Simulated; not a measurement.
# Rb2W2Ag2S6, a composed functional: a self-consistent calculation at fixed positions

Program: an electronic-structure code (development build), plane waves with its own PAW datasets. The cell is a known structure type with other elements put in, at an estimated volume. It was generated, and needn't be a real material.

## Input

Lengths are in Å, energies in eV and positions fractional. Keys for the starting density, mixing and convergence are left out.

```yaml
crystal:
  lattice:
    - [4.049532, 0.0, 0.0]
    - [2.024766, -7.181902, 0.0]
    - [0.0, 0.0, -10.411707]
  atoms:
    - { symbol: Rb, position: [0.74604, 0.50792, 0.75] }
    - { symbol: Rb, position: [0.25396, 0.49208, 0.25] }
    - { symbol: W, position: [0.0, 0.0, 0.0] }
    - { symbol: W, position: [0.0, 0.0, 0.5] }
    - { symbol: Ag, position: [0.45827, 0.08346, 0.75] }
    - { symbol: Ag, position: [0.54173, 0.91654, 0.25] }
    - { symbol: S, position: [0.06557, 0.86886, 0.75] }
    - { symbol: S, position: [0.93443, 0.13114, 0.25] }
    - { symbol: S, position: [0.37264, 0.25472, 0.95863] }
    - { symbol: S, position: [0.62736, 0.74528, 0.45863] }
    - { symbol: S, position: [0.62736, 0.74528, 0.04137] }
    - { symbol: S, position: [0.37264, 0.25472, 0.54137] }
kpoints:
  mp_grid: { grid: [5, 3, 2], shift: [0.5, 0.5, 0.5] }
magnetization:
  spin_polarized: false
scf:
  occupations: { method: fermi_dirac }
  lower_state_search: "off"
hamiltonian:
  pseudopotentials: { kind: paw }
  xc: { exchange: r2scan, correlation: pbesol }
basis:
  ecutwfc: 500
```

## Result

- Free energy: -48067.8624 eV per cell, -4005.6552 eV per atom (its zero depends on the PAW datasets)
- Energy extrapolated to zero smearing: -48067.6800 eV per cell
- Valence electrons: 120
- k-points at the start of the run: 8
- Spin: not polarised

Electrons near each atom are the smooth valence density's integral over a sphere (radii in Å: Rb 1.40, W 1.40, Ag 1.40, S 1.32). The spheres may overlap, only waves up to 11 Å⁻¹ are summed, and the values aren't ionic charges.

| Atom | Electrons |
|---|---|
| Rb 1 | 7.47 |
| Rb 2 | 7.47 |
| W 3 | 11.74 |
| W 4 | 11.74 |
| Ag 5 | 18.13 |
| Ag 6 | 18.13 |
| S 7 | 5.32 |
| S 8 | 5.32 |
| S 9 | 5.25 |
| S 10 | 5.25 |
| S 11 | 5.25 |
| S 12 | 5.25 |

Long-wave Fourier components of the smooth valence density, as its integral over the cell times exp(-iG·r), in electrons:

| h k l | d, Å | Re | Im |
|---|---|---|---|
| 0 1 0 | 7.182 | 46.0 | 0.00 |
| 0 1 1 | 5.912 | 14.1 | 0.00 |
| 0 1 -1 | 5.912 | -14.1 | 0.00 |
| 0 0 2 | 5.206 | -17.3 | 0.00 |
| 0 1 2 | 4.215 | -1.35 | 0.00 |
| 0 1 -2 | 4.215 | -1.35 | 0.00 |
| 1 0 0 | 3.898 | -14.0 | 0.00 |
| 1 1 0 | 3.898 | -14.0 | 0.00 |
| 1 0 1 | 3.650 | 2.40 | 0.00 |
| 1 0 -1 | 3.650 | -2.40 | 0.00 |
| 1 1 1 | 3.650 | -2.40 | 0.00 |
| 1 1 -1 | 3.650 | 2.40 | 0.00 |
| 0 2 0 | 3.591 | 26.9 | 0.00 |
| 0 2 1 | 3.395 | 18.2 | 0.00 |

This state isn't known to be the ground state.
